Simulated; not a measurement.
# F6FeSn, r2SCAN: a self-consistent calculation at fixed positions

Program: an electronic-structure code (development build), plane waves with its own PAW datasets. The cell is strained, with displaced atoms. It was generated, and needn't be a real material.

## Input

Lengths are in Å, energies in eV and positions fractional. Keys for the starting density, mixing and convergence are left out.

```yaml
crystal:
  lattice:
    - [4.970192, 0.088745, 0.019429]
    - [-2.40824, 4.444203, -0.020778]
    - [-2.442195, 1.440456, 4.531121]
  atoms:
    - { symbol: F, position: [0.426955, 0.943555, 0.264425] }
    - { symbol: F, position: [0.033497, 0.182903, 0.234143] }
    - { symbol: F, position: [0.817979, 0.552861, 0.240641] }
    - { symbol: F, position: [0.598685, 0.019898, 0.754573] }
    - { symbol: F, position: [0.989975, 0.824436, 0.778057] }
    - { symbol: F, position: [0.201462, 0.427297, 0.798957] }
    - { symbol: Fe, position: [0.570544, 0.537911, 0.547738] }
    - { symbol: Sn, position: [0.949318, 0.928286, 0.059439] }
kpoints:
  mp_grid: { grid: [4, 4, 4], shift: [0.0, 0.5, 0.5] }
magnetization:
  spin_polarized: false
scf:
  occupations: { method: fermi_dirac }
  lower_state_search: "off"
hamiltonian:
  pseudopotentials: { kind: paw }
  xc: r2scan
basis:
  ecutwfc: 500
```

## Result

- Free energy: -15378.1097 eV per cell, -1922.2637 eV per atom (its zero depends on the PAW datasets)
- Energy extrapolated to zero smearing: -15378.1085 eV per cell
- Valence electrons: 72
- k-points at the start of the run: 32
- Spin: not polarised

Electrons near each atom are the smooth valence density's integral over a sphere (radii in Å: F 0.96, Fe 1.40, Sn 1.40). The spheres may overlap, only waves up to 11 Å⁻¹ are summed, and the values aren't ionic charges.

| Atom | Electrons |
|---|---|
| F 1 | 6.72 |
| F 2 | 6.89 |
| F 3 | 6.95 |
| F 4 | 6.80 |
| F 5 | 6.78 |
| F 6 | 6.66 |
| Fe 7 | 14.70 |
| Sn 8 | 14.40 |

Long-wave Fourier components of the smooth valence density, as its integral over the cell times exp(-iG·r), in electrons:

| h k l | d, Å | Re | Im |
|---|---|---|---|
| 0 0 1 | 4.544 | 0.63 | -0.06 |
| 0 1 0 | 4.268 | 2.35 | 7.94 |
| 1 0 0 | 4.203 | 3.87 | 8.25 |
| 1 -1 -1 | 4.075 | 3.72 | 0.65 |
| 0 1 1 | 3.739 | 14.8 | -5.15 |
| 1 0 -1 | 3.696 | 18.8 | 3.16 |
| 1 -1 0 | 3.642 | 16.7 | -1.73 |
| 0 1 -1 | 2.721 | 17.2 | 4.73 |
| 1 0 1 | 2.703 | 20.2 | -8.82 |
| 1 -1 -2 | 2.655 | 20.8 | 7.81 |
| 1 1 0 | 2.603 | 2.14 | -2.16 |
| 1 -2 -1 | 2.524 | -1.43 | 2.22 |
| 2 -1 -1 | 2.484 | 6.54 | 2.08 |
| 0 1 2 | 2.325 | -6.49 | 4.28 |

This state isn't known to be the ground state.
